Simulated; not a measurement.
# Sr16S15, r2SCAN: a self-consistent calculation at fixed positions

Program: an electronic-structure code (development build), plane waves with its own PAW datasets. The cell is a crystal's, with a point defect. It was generated, and needn't be a real material.

## Input

Lengths are in Å, energies in eV and positions fractional. Keys for the starting density, mixing and convergence are left out.

```yaml
crystal:
  lattice:
    - [-5.9753095, 5.9753095, 5.9753095]
    - [5.9753095, -5.9753095, 5.9753095]
    - [5.9753095, 5.9753095, -5.9753095]
  atoms:
    - { symbol: Sr, position: [0.0, 0.0, 0.0], spin: 0.1667 }
    - { symbol: Sr, position: [0.0, 0.25, 0.75], spin: 0.1667 }
    - { symbol: Sr, position: [0.0, 0.5, 0.5] }
    - { symbol: Sr, position: [0.0, 0.75, 0.25] }
    - { symbol: Sr, position: [0.25, 0.0, 0.75], spin: 0.1667 }
    - { symbol: Sr, position: [0.25, 0.25, 0.5] }
    - { symbol: Sr, position: [0.25, 0.5, 0.25], spin: 0.1667 }
    - { symbol: Sr, position: [0.25, 0.75, 0.0] }
    - { symbol: Sr, position: [0.5, 0.0, 0.5] }
    - { symbol: Sr, position: [0.5, 0.25, 0.25], spin: 0.1667 }
    - { symbol: Sr, position: [0.5, 0.5, 0.0], spin: 0.1667 }
    - { symbol: Sr, position: [0.5, 0.75, 0.75] }
    - { symbol: Sr, position: [0.75, 0.0, 0.25] }
    - { symbol: Sr, position: [0.75, 0.25, 0.0] }
    - { symbol: Sr, position: [0.75, 0.5, 0.75] }
    - { symbol: Sr, position: [0.75, 0.75, 0.5] }
    - { symbol: S, position: [0.5, 0.5, 0.5] }
    - { symbol: S, position: [0.5, 0.75, 0.25] }
    - { symbol: S, position: [0.5, 0.0, 0.0] }
    - { symbol: S, position: [0.5, 0.25, 0.75] }
    - { symbol: S, position: [0.75, 0.5, 0.25] }
    - { symbol: S, position: [0.75, 0.75, 0.0] }
    - { symbol: S, position: [0.75, 0.0, 0.75] }
    - { symbol: S, position: [0.75, 0.25, 0.5] }
    - { symbol: S, position: [0.0, 0.5, 0.0] }
    - { symbol: S, position: [0.0, 0.75, 0.75] }
    - { symbol: S, position: [0.0, 0.0, 0.5] }
    - { symbol: S, position: [0.0, 0.25, 0.25] }
    - { symbol: S, position: [0.25, 0.5, 0.75] }
    - { symbol: S, position: [0.25, 0.75, 0.5] }
    - { symbol: S, position: [0.25, 0.0, 0.25] }
kpoints:
  mp_grid: { grid: [2, 2, 2], shift: [0.0, 0.0, 0.0] }
magnetization:
  spin_polarized: true
scf:
  occupations: { method: fermi_dirac, width: 0.0138 }
hamiltonian:
  pseudopotentials: { kind: paw }
  xc: r2scan
basis:
  ecutwfc: 500
total_charge: 1
```

## Result

- Free energy: -70550.6374 eV per cell, -2275.8270 eV per atom (its zero depends on the PAW datasets)
- Energy extrapolated to zero smearing: -70550.6374 eV per cell
- Valence electrons: 249
- k-points at the start of the run: 3
- Spin: collinear

Electrons near each atom are the smooth valence density's integral over a sphere (radii in Å: Sr 1.40, S 1.32). The spheres may overlap, only waves up to 11 Å⁻¹ are summed, and the values aren't ionic charges. The spin moments are the program's own, from other spheres that don't overlap.

| Atom | Electrons | Spin moment, μB |
|---|---|---|
| Sr 1 | 8.02 | 0.02 |
| Sr 2 | 8.02 | 0.02 |
| Sr 3 | 8.03 | 0.00 |
| Sr 4 | 8.03 | 0.00 |
| Sr 5 | 8.02 | 0.02 |
| Sr 6 | 8.03 | 0.00 |
| Sr 7 | 8.02 | 0.02 |
| Sr 8 | 8.03 | 0.00 |
| Sr 9 | 8.03 | 0.00 |
| Sr 10 | 8.02 | 0.02 |
| Sr 11 | 8.02 | 0.02 |
| Sr 12 | 8.03 | 0.00 |
| Sr 13 | 8.03 | 0.00 |
| Sr 14 | 8.03 | 0.00 |
| Sr 15 | 8.03 | 0.00 |
| Sr 16 | 8.03 | 0.00 |
| S 17 | 5.40 | 0.01 |
| S 18 | 5.40 | 0.01 |
| S 19 | 5.40 | 0.01 |
| S 20 | 5.40 | 0.01 |
| S 21 | 5.40 | 0.01 |
| S 22 | 5.40 | 0.01 |
| S 23 | 5.40 | 0.01 |
| S 24 | 5.40 | 0.01 |
| S 25 | 5.40 | 0.01 |
| S 26 | 5.40 | 0.01 |
| S 27 | 5.40 | 0.01 |
| S 28 | 5.40 | 0.01 |
| S 29 | 5.40 | 0.01 |
| S 30 | 5.40 | 0.01 |
| S 31 | 5.40 | 0.01 |

Long-wave Fourier components of the smooth valence density, as its integral over the cell times exp(-iG·r), in electrons:

| h k l | d, Å | Re | Im |
|---|---|---|---|
| 0 0 1 | 8.450 | -5.66 | 0.00 |
| 0 1 0 | 8.450 | 0.00 | 5.66 |
| 0 1 -1 | 8.450 | 0.00 | 5.66 |
| 1 0 0 | 8.450 | 0.00 | 5.66 |
| 1 0 -1 | 8.450 | 0.00 | 5.66 |
| 1 -1 0 | 8.450 | -5.66 | 0.00 |
| 1 1 -1 | 5.975 | 5.21 | 0.00 |
| 1 -1 1 | 5.975 | -5.21 | 0.00 |
| 1 -1 -1 | 5.975 | -5.21 | 0.00 |
| 0 1 1 | 4.879 | 0.00 | 4.65 |
| 0 1 -2 | 4.879 | 0.00 | 4.65 |
| 0 2 -1 | 4.879 | 4.65 | 0.00 |
| 1 0 1 | 4.879 | 0.00 | 4.65 |
| 1 0 -2 | 4.879 | 0.00 | 4.65 |

This state isn't known to be the ground state.
